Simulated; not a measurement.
# Bi4Th2, a composed functional: a self-consistent calculation at fixed positions

Program: an electronic-structure code (development build), plane waves with its own PAW datasets. The cell matches entry 9008341 of the Crystallography Open Database, at 1.031 times its volume per atom.

## Input

Lengths are in Å, energies in eV and positions fractional. Keys for the starting density, mixing and convergence are left out.

```yaml
crystal:
  lattice:
    - [4.537467, 0.0, 0.0]
    - [0.0, 4.537467, 0.0]
    - [0.0, 0.0, 9.392111]
  atoms:
    - { symbol: Bi, position: [0.0, 0.0, 0.0] }
    - { symbol: Bi, position: [0.5, 0.5, 0.0] }
    - { symbol: Bi, position: [0.5, 0.0, 0.63] }
    - { symbol: Bi, position: [0.0, 0.5, 0.37] }
    - { symbol: Th, position: [0.5, 0.0, 0.28] }
    - { symbol: Th, position: [0.0, 0.5, 0.72] }
kpoints:
  mp_grid: { grid: [3, 3, 1], shift: [0, 0, 0] }
magnetization:
  spin_polarized: false
scf:
  occupations: { method: cold, width: 0.0826 }
hamiltonian:
  pseudopotentials: { kind: paw }
  xc:
    exchange: hjs_pbesol
    correlation: pbesol
    exx: { coeff: 0.253, omega: 0.219 }
basis:
  ecutwfc: 420
```

## Result

The hybrid ran on the mesh above. Its free energy and density were then corrected to a 4×4×2 mesh, by adding the change that a PBEsol run showed between the two meshes.

- Free energy: -75355.8856 eV per cell, -12559.3143 eV per atom (its zero depends on the PAW datasets)
- Valence electrons: 84
- k-points at the start of the run: 3
- Spin: not polarised

Electrons near each atom are the smooth valence density's integral over a sphere (radii in Å: Bi 1.40, Th 1.40). The spheres may overlap, only waves up to 11 Å⁻¹ are summed, and the values aren't ionic charges.

| Atom | Electrons |
|---|---|
| Bi 1 | 12.90 |
| Bi 2 | 12.90 |
| Bi 3 | 13.00 |
| Bi 4 | 13.00 |
| Th 5 | 8.39 |
| Th 6 | 8.39 |

Long-wave Fourier components of the smooth valence density, as its integral over the cell times exp(-iG·r), in electrons:

| h k l | d, Å | Re | Im |
|---|---|---|---|
| 0 0 1 | 9.392 | 4.74 | 0.00 |
| 0 0 2 | 4.696 | 7.76 | 0.00 |
| 0 1 1 | 4.086 | 0.00 | 3.25 |
| 0 1 -1 | 4.086 | 0.00 | -3.25 |
| 1 0 1 | 4.086 | 0.00 | -3.25 |
| 1 0 -1 | 4.086 | 0.00 | 3.25 |
| 0 1 2 | 3.263 | 0.00 | -14.1 |
| 0 1 -2 | 3.263 | 0.00 | 14.1 |
| 1 0 2 | 3.263 | 0.00 | 14.1 |
| 1 0 -2 | 3.263 | 0.00 | -14.1 |
| 1 1 0 | 3.208 | -8.41 | 0.00 |
| 1 -1 0 | 3.208 | -8.41 | 0.00 |
| 0 0 3 | 3.131 | 33.3 | 0.00 |
| 1 1 1 | 3.036 | 28.4 | 0.00 |

This state isn't known to be the ground state.
